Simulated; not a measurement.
# Al2CuTe4, r2SCAN: a self-consistent calculation at fixed positions

Program: an electronic-structure code (development build), plane waves with its own PAW datasets. The cell is a slab in vacuum. It was generated, and needn't be a real material.

## Input

Lengths are in Å, energies in eV and positions fractional. Keys for the starting density, mixing and convergence are left out.

```yaml
crystal:
  lattice:
    - [6.089912, 0.0, 0.0]
    - [0.306807, 5.997893, 0.0]
    - [0.0, 0.0, 21.58731314]
  atoms:
    - { symbol: Al, position: [0.837021, 0.821237, 0.53064162] }
    - { symbol: Cu, position: [0.33622, 0.344698, 0.53006731] }
    - { symbol: Al, position: [0.814757, 0.329548, 0.39374979] }
    - { symbol: Te, position: [0.575431, 0.563521, 0.46425957] }
    - { symbol: Te, position: [0.104544, 0.622973, 0.60625021] }
    - { symbol: Te, position: [0.072108, 0.08705, 0.46407619] }
    - { symbol: Te, position: [0.603841, 0.108015, 0.60205997] }
kpoints:
  mp_grid: { grid: [3, 3, 1], shift: [0.0, 0.0, 0.0] }
magnetization:
  spin_polarized: true
scf:
  occupations: { method: fermi_dirac }
hamiltonian:
  pseudopotentials: { kind: paw }
  xc: r2scan
efield:
  axis: 3
  dipole_correction: true
basis:
  ecutwfc: 500
```

## Result

- Free energy: -35690.1780 eV per cell, -5098.5969 eV per atom (its zero depends on the PAW datasets)
- Energy extrapolated to zero smearing: -35690.1085 eV per cell
- Valence electrons: 89
- k-points at the start of the run: 5
- Spin: collinear
- Total spin moment of the cell: about 0.1 μB

Electrons near each atom are the smooth valence density's integral over a sphere (radii in Å: Al 1.40, Cu 1.40, Te 1.40). The spheres may overlap, only waves up to 11 Å⁻¹ are summed, and the values aren't ionic charges. The spin moments are the program's own, from other spheres that don't overlap.

| Atom | Electrons | Spin moment, μB |
|---|---|---|
| Al 1 | 2.04 | -0.01 |
| Cu 2 | 18.46 | 0.07 |
| Al 3 | 1.88 | -0.15 |
| Te 4 | 14.24 | -0.01 |
| Te 5 | 14.05 | 0.07 |
| Te 6 | 14.19 | -0.02 |
| Te 7 | 14.01 | 0.20 |

Long-wave Fourier components of the smooth valence density, as its integral over the cell times exp(-iG·r), in electrons:

| h k l | d, Å | Re | Im |
|---|---|---|---|
| 0 0 1 | 21.587 | -79.5 | 14.5 |
| 0 0 2 | 10.794 | 55.6 | -21.5 |
| 0 0 3 | 7.196 | -27.6 | 17.4 |
| 1 0 0 | 6.082 | -7.19 | -11.6 |
| 0 1 0 | 5.998 | -9.95 | -15.3 |
| 1 0 1 | 5.854 | 11.2 | 9.82 |
| 1 0 -1 | 5.854 | 3.64 | 13.3 |
| 0 1 1 | 5.779 | 9.85 | 14.3 |
| 0 1 -1 | 5.779 | 9.26 | 15.6 |
| 0 0 4 | 5.397 | 5.93 | -4.70 |
| 1 0 2 | 5.299 | -14.3 | -7.94 |
| 1 0 -2 | 5.299 | -1.16 | -14.9 |
| 0 1 2 | 5.243 | -10.2 | -12.4 |
| 0 1 -2 | 5.243 | -6.98 | -15.6 |

This state isn't known to be the ground state.
